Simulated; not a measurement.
# Cs2PdBr4, LDA +U: a self-consistent calculation at fixed positions

Program: an electronic-structure code (development build), plane waves with its own PAW datasets. The cell is a known structure type with other elements put in, then strained and with its atoms displaced. It was generated, and needn't be a real material.

## Input

Lengths are in Å, energies in eV and positions fractional. Keys for the starting density, mixing and convergence are left out.

```yaml
crystal:
  lattice:
    - [7.241525, 0.199234, -0.189008]
    - [0.199234, 7.988761, 0.093076]
    - [-0.11926, 0.058729, 4.954549]
  atoms:
    - { symbol: Cs, position: [0.028463, 0.505153, 0.534853] }
    - { symbol: Cs, position: [0.524108, 0.009482, 0.465031] }
    - { symbol: Pd, position: [0.015566, 0.01499, 0.981065] }
    - { symbol: Br, position: [0.218459, 0.216991, 0.00475] }
    - { symbol: Br, position: [0.780887, 0.223395, 0.00532] }
    - { symbol: Br, position: [0.777021, 0.772812, 0.980778] }
    - { symbol: Br, position: [0.241052, 0.773591, 0.988091] }
kpoints:
  mp_grid: { grid: [3, 3, 4], shift: [0.5, 0.0, 0.5] }
magnetization:
  spin_polarized: false
scf:
  occupations: { method: fermi_dirac, width: 0.0192 }
  lower_state_search: "off"
hamiltonian:
  pseudopotentials: { kind: paw }
  xc: lda
  hubbard:
    projectors: all-electron-ortho-atomic
    sites: [{ species: Pd, l: d, u_eff: 1.24 }]
basis:
  ecutwfc: 420
```

## Result

- Free energy: -28637.1368 eV per cell, -4091.0195 eV per atom (its zero depends on the PAW datasets)
- Energy extrapolated to zero smearing: -28637.1368 eV per cell
- Valence electrons: 64
- k-points at the start of the run: 18
- Spin: not polarised

Electrons near each atom are the smooth valence density's integral over a sphere (radii in Å: Cs 1.40, Pd 1.40, Br 1.40). The spheres may overlap, only waves up to 11 Å⁻¹ are summed, and the values aren't ionic charges.

| Atom | Electrons |
|---|---|
| Cs 1 | 6.67 |
| Cs 2 | 6.68 |
| Pd 3 | 17.49 |
| Br 4 | 6.25 |
| Br 5 | 6.16 |
| Br 6 | 6.03 |
| Br 7 | 6.09 |

Eigenvalues of the Hubbard occupation matrices (for one spin):

- Pd 3 4d: 0.61 0.98 0.99 0.99 0.99

Long-wave Fourier components of the smooth valence density, as its integral over the cell times exp(-iG·r), in electrons:

| h k l | d, Å | Re | Im |
|---|---|---|---|
| 0 1 0 | 7.978 | 20.9 | -1.61 |
| 1 0 0 | 7.227 | 20.2 | -1.85 |
| 1 1 0 | 5.504 | 3.75 | -1.51 |
| 1 -1 0 | 5.220 | 3.80 | 1.98 |
| 0 0 1 | 4.949 | 24.2 | 2.47 |
| 0 1 1 | 4.254 | 15.9 | -1.55 |
| 1 0 -1 | 4.184 | 16.3 | -5.11 |
| 0 1 -1 | 4.158 | 17.9 | -0.73 |
| 1 0 1 | 3.989 | 16.5 | 2.40 |
| 0 2 0 | 3.989 | 6.67 | -4.14 |
| 1 1 -1 | 3.720 | 21.4 | -6.46 |
| 1 -1 -1 | 3.691 | 21.5 | -2.35 |
| 1 1 1 | 3.642 | 21.3 | -3.64 |
| 2 0 0 | 3.614 | 6.20 | -4.44 |

This state isn't known to be the ground state.
